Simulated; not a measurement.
# ZnNiCu2, a composed functional: a self-consistent calculation at fixed positions

Program: an electronic-structure code (development build), plane waves with its own PAW datasets. The cell is strained, with displaced atoms. It was generated, and needn't be a real material.

## Input

Lengths are in Å, energies in eV and positions fractional. Keys for the starting density, mixing and convergence are left out.

```yaml
crystal:
  lattice:
    - [3.710511, 0.015065, 0.002253]
    - [0.015065, 3.662232, -0.051308]
    - [0.002253, -0.051308, 3.63622]
  atoms:
    - { symbol: Zn, position: [0.475804, 0.475013, 0.004524] }
    - { symbol: Ni, position: [0.086481, 0.987826, 0.039667] }
    - { symbol: Cu, position: [0.067617, 0.551241, 0.464677] }
    - { symbol: Cu, position: [0.516582, 0.973927, 0.489247] }
kpoints:
  mp_grid: { grid: [3, 3, 3], shift: [0, 0, 0] }
magnetization:
  spin_polarized: false
scf:
  occupations: { method: fermi_dirac }
hamiltonian:
  pseudopotentials: { kind: paw }
  xc: { exchange: pbesol, correlation: pbesol, exx: { coeff: 0.147 } }
basis:
  ecutwfc: 420
```

## Result

The hybrid ran on the mesh above. Its free energy and density were then corrected to a 5×5×5 mesh, by adding the change that a PBEsol run showed between the two meshes.

- Free energy: -22284.9120 eV per cell, -5571.2280 eV per atom (its zero depends on the PAW datasets)
- Valence electrons: 68
- k-points at the start of the run: 14
- Spin: not polarised

Electrons near each atom are the smooth valence density's integral over a sphere (radii in Å: Zn 1.40, Ni 1.38, Cu 1.40). The spheres may overlap, only waves up to 11 Å⁻¹ are summed, and the values aren't ionic charges.

| Atom | Electrons |
|---|---|
| Zn 1 | 11.67 |
| Ni 2 | 17.90 |
| Cu 3 | 18.94 |
| Cu 4 | 18.87 |

Long-wave Fourier components of the smooth valence density, as the integral over the cell of the density times exp(-iG·r), in electrons:

| h k l | d, Å | Re | Im |
|---|---|---|---|
| 1 0 0 | 3.710 | 2.20 | -14.1 |
| 0 1 0 | 3.661 | 6.24 | 7.26 |
| 0 0 1 | 3.635 | -7.43 | -8.48 |
| 1 1 0 | 2.617 | -4.85 | 5.08 |
| 0 1 -1 | 2.617 | 2.42 | -5.72 |
| 1 0 1 | 2.599 | 1.41 | -7.73 |
| 1 -1 0 | 2.595 | -8.57 | -2.40 |
| 1 0 -1 | 2.595 | 7.01 | 0.80 |
| 0 1 1 | 2.544 | 5.00 | -7.54 |
| 1 1 -1 | 2.143 | 35.9 | -10.1 |
| 1 -1 1 | 2.134 | 37.4 | -9.62 |
| 1 1 1 | 2.105 | 36.6 | -9.76 |
| 1 -1 -1 | 2.092 | 39.0 | -11.4 |
| 2 0 0 | 1.855 | 27.8 | -17.1 |

This state isn't known to be the ground state. Spin polarisation was switched off, and a magnetic state may lie much lower.
